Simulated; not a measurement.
# Cu2S2, PBE +U: a self-consistent calculation at fixed positions

Program: an electronic-structure code (development build), plane waves with its own PAW datasets. The cell is a known structure type with other elements put in, at an estimated volume. It was generated, and needn't be a real material.

## Input

Lengths are in Å, energies in eV and positions fractional. Keys for the starting density, mixing and convergence are left out.

```yaml
crystal:
  lattice:
    - [4.93809664, 2.46904832, 2.46904832]
    - [2.46904832, 4.93809664, 2.46904832]
    - [2.46904832, 2.46904832, 4.93809664]
  atoms:
    - { symbol: Cu, position: [0.0, 0.0, 0.0], spin: 1.0 }
    - { symbol: Cu, position: [0.5, 0.5, 0.5], spin: 1.0 }
    - { symbol: S, position: [0.25, 0.25, 0.25] }
    - { symbol: S, position: [0.75, 0.75, 0.75] }
kpoints:
  mp_grid: { grid: [6, 6, 6], shift: [0.0, 0.0, 0.0] }
magnetization:
  spin_polarized: true
scf:
  occupations: { method: fermi_dirac, width: 0.0533 }
hamiltonian:
  pseudopotentials: { kind: paw }
  xc: pbe
  hubbard:
    projectors: all-electron-ortho-atomic
    sites: [{ species: Cu, l: d, u_eff: 5.94 }]
basis:
  ecutwfc: 420
```

## Result

- Free energy: -15052.9839 eV per cell, -3763.2460 eV per atom (its zero depends on the PAW datasets)
- Energy extrapolated to zero smearing: -15052.9696 eV per cell
- Valence electrons: 50
- k-points at the start of the run: 32
- Spin: collinear, with every site's spin moment under 0.01 μB

Electrons near each atom are the smooth valence density's integral over a sphere (radii in Å: Cu 1.40, S 1.32). The spheres may overlap, only waves up to 11 Å⁻¹ are summed, and the values aren't ionic charges.

| Atom | Electrons |
|---|---|
| Cu 1 | 18.48 |
| Cu 2 | 18.48 |
| S 3 | 5.33 |
| S 4 | 5.33 |

Long-wave Fourier components of the smooth valence density, as its integral over the cell times exp(-iG·r), in electrons:

| h k l | d, Å | Re | Im |
|---|---|---|---|
| 0 1 1 | 2.851 | 23.8 | 0.00 |
| 1 0 1 | 2.851 | 23.8 | 0.00 |
| 1 1 0 | 2.851 | 23.8 | 0.00 |
| 2 2 2 | 2.851 | 23.8 | 0.00 |
| 1 2 1 | 2.469 | 29.7 | 0.00 |
| 2 1 1 | 2.469 | 29.7 | 0.00 |
| 1 1 2 | 2.469 | 29.7 | 0.00 |
| 1 0 -1 | 1.746 | 21.0 | 0.00 |
| 1 -1 0 | 1.746 | 21.0 | 0.00 |
| 0 1 -1 | 1.746 | 21.0 | 0.00 |
| 2 3 3 | 1.746 | 21.0 | 0.00 |
| 3 2 3 | 1.746 | 21.0 | 0.00 |
| 3 3 2 | 1.746 | 21.0 | 0.00 |
| 0 0 2 | 1.489 | 17.2 | 0.00 |

This state isn't known to be the ground state.
